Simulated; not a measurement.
# MnNbF6, r2SCAN +U: a self-consistent calculation at fixed positions

Program: an electronic-structure code (development build), plane waves with its own PAW datasets. The cell is disordered. It was generated, and needn't be a real material.

## Input

Lengths are in Å, energies in eV and positions fractional. Keys for the starting density, mixing and convergence are left out.

```yaml
crystal:
  lattice:
    - [4.464625, 0.114715, -0.912253]
    - [-0.459982, 4.880674, -0.585488]
    - [-0.371536, 0.463096, 6.049818]
  atoms:
    - { symbol: Mn, position: [0.820808, 0.990363, 0.871718], spin: 4.5 }
    - { symbol: Nb, position: [0.638317, 0.465914, 0.445182], spin: 1.0 }
    - { symbol: F, position: [0.085718, 0.493688, 0.884022] }
    - { symbol: F, position: [0.172831, 0.825433, 0.533645] }
    - { symbol: F, position: [0.199287, 0.222375, 0.653198] }
    - { symbol: F, position: [0.076689, 0.142246, 0.309004] }
    - { symbol: F, position: [0.392375, 0.864025, 0.086681] }
    - { symbol: F, position: [0.06085, 0.645221, 0.195331] }
kpoints:
  mp_grid: { grid: [4, 4, 3], shift: [0.5, 0.0, 0.0] }
magnetization:
  spin_polarized: true
scf:
  occupations: { method: fermi_dirac }
  lower_state_search: "off"
hamiltonian:
  pseudopotentials: { kind: paw }
  xc: r2scan
  hubbard:
    projectors: all-electron-ortho-atomic
    sites: [{ species: Mn, l: d, u_eff: 4.59 }]
basis:
  ecutwfc: 500
```

## Result

- Free energy: -13313.3841 eV per cell, -1664.1730 eV per atom (its zero depends on the PAW datasets)
- Energy extrapolated to zero smearing: -13313.3211 eV per cell
- Valence electrons: 70
- k-points at the start of the run: 24
- Spin: collinear
- Total spin moment of the cell: about 6.0 μB

Electrons near each atom are the smooth valence density's integral over a sphere (radii in Å: Mn 1.40, Nb 1.40, F 0.96). The spheres may overlap, only waves up to 11 Å⁻¹ are summed, and the values aren't ionic charges. The spin moments are the program's own, from other spheres that don't overlap.

| Atom | Electrons | Spin moment, μB |
|---|---|---|
| Mn 1 | 13.17 | 4.77 |
| Nb 2 | 10.49 | 2.08 |
| F 3 | 6.54 | -0.36 |
| F 4 | 6.55 | -0.33 |
| F 5 | 6.56 | -0.37 |
| F 6 | 6.58 | -0.24 |
| F 7 | 6.60 | -0.14 |
| F 8 | 6.52 | -0.48 |

Eigenvalues of the Hubbard occupation matrices (spin up; spin down):

- Mn 1 3d: 0.99 1.00 1.00 1.00 1.00; 0.01 0.01 0.01 0.01 0.02

Long-wave Fourier components of the smooth valence density, as the integral over the cell of the density times exp(-iG·r), in electrons:

| h k l | d, Å | Re | Im |
|---|---|---|---|
| 0 0 1 | 5.867 | -0.40 | 1.20 |
| 0 1 0 | 4.927 | 5.14 | 2.87 |
| 1 0 0 | 4.399 | 16.2 | -6.49 |
| 1 0 -1 | 4.060 | 8.50 | 1.22 |
| 0 1 -1 | 3.869 | 3.21 | 1.27 |
| 0 1 1 | 3.684 | 13.4 | 13.1 |
| 1 -1 0 | 3.373 | 0.81 | 2.63 |
| 1 1 0 | 3.196 | 4.51 | -0.41 |
| 1 -1 -1 | 3.157 | -0.89 | 11.7 |
| 1 0 1 | 3.150 | -0.29 | 7.11 |
| 1 1 -1 | 3.110 | 1.12 | 17.4 |
| 0 0 2 | 2.934 | 2.51 | 7.66 |
| 1 0 -2 | 2.798 | 7.92 | -5.05 |
| 1 -1 1 | 2.736 | -19.7 | 21.4 |

This state isn't known to be the ground state.
